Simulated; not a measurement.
# H2TiSe6, HSE06: a self-consistent calculation at fixed positions

Program: an electronic-structure code (development build), plane waves with its own PAW datasets. The cell is a known structure type with other elements put in, at an estimated volume. It was generated, and needn't be a real material.

## Input

Lengths are in Å, energies in eV and positions fractional. Keys for the starting density, mixing and convergence are left out.

```yaml
crystal:
  lattice:
    - [3.052355, 5.286832, 0.0]
    - [-3.052355, 5.286832, 0.0]
    - [0.0, 0.0, 4.963789]
  atoms:
    - { symbol: H, position: [0.33333, 0.33334, 0.69254] }
    - { symbol: H, position: [0.66667, 0.66666, 0.30746] }
    - { symbol: Ti, position: [0.0, 0.0, 0.0] }
    - { symbol: Se, position: [0.15549, 0.1555, 0.22237] }
    - { symbol: Se, position: [0.68901, 0.15549, 0.22237] }
    - { symbol: Se, position: [0.1555, 0.68901, 0.22237] }
    - { symbol: Se, position: [0.31099, 0.8445, 0.77763] }
    - { symbol: Se, position: [0.8445, 0.84451, 0.77763] }
    - { symbol: Se, position: [0.84451, 0.31099, 0.77763] }
kpoints:
  mp_grid: { grid: [2, 2, 3], shift: [0, 0, 0] }
magnetization:
  spin_polarized: false
scf:
  occupations: { method: fermi_dirac }
hamiltonian:
  pseudopotentials: { kind: paw }
  xc: hse06
basis:
  ecutwfc: 420
```

## Result

The hybrid ran on the mesh above. Its free energy and density were then corrected to a 4×4×4 mesh, by adding the change that a PBE run showed between the two meshes.

- Free energy: -35334.9896 eV per cell, -3926.1100 eV per atom (its zero depends on the PAW datasets)
- Valence electrons: 110
- k-points at the start of the run: 4
- Spin: not polarised

Electrons near each atom are the smooth valence density's integral over a sphere (radii in Å: H 0.66, Ti 1.40, Se 1.40). The spheres may overlap, only waves up to 11 Å⁻¹ are summed, and the values aren't ionic charges.

| Atom | Electrons |
|---|---|
| H 1 | 0.47 |
| H 2 | 0.47 |
| Ti 3 | 15.10 |
| Se 4 | 15.33 |
| Se 5 | 15.33 |
| Se 6 | 15.33 |
| Se 7 | 15.33 |
| Se 8 | 15.33 |
| Se 9 | 15.33 |

Long-wave Fourier components of the smooth valence density, as its integral over the cell times exp(-iG·r), in electrons:

| h k l | d, Å | Re | Im |
|---|---|---|---|
| 1 1 0 | 5.287 | 29.8 | 0.00 |
| 0 1 0 | 5.287 | 29.8 | 0.00 |
| 1 0 0 | 5.287 | 29.8 | 0.00 |
| 0 0 1 | 4.964 | 23.3 | 0.00 |
| 0 1 1 | 3.619 | -4.00 | 0.00 |
| 0 1 -1 | 3.619 | 28.0 | 0.00 |
| 1 0 1 | 3.619 | -4.00 | 0.00 |
| 1 0 -1 | 3.619 | 28.0 | 0.00 |
| 1 1 1 | 3.619 | 28.0 | 0.00 |
| 1 1 -1 | 3.619 | -4.00 | 0.00 |
| 2 1 0 | 3.052 | -11.8 | 0.00 |
| 1 2 0 | 3.052 | -11.8 | 0.00 |
| 1 -1 0 | 3.052 | -11.8 | 0.00 |
| 2 2 0 | 2.643 | -22.8 | 0.00 |

This state isn't known to be the ground state.
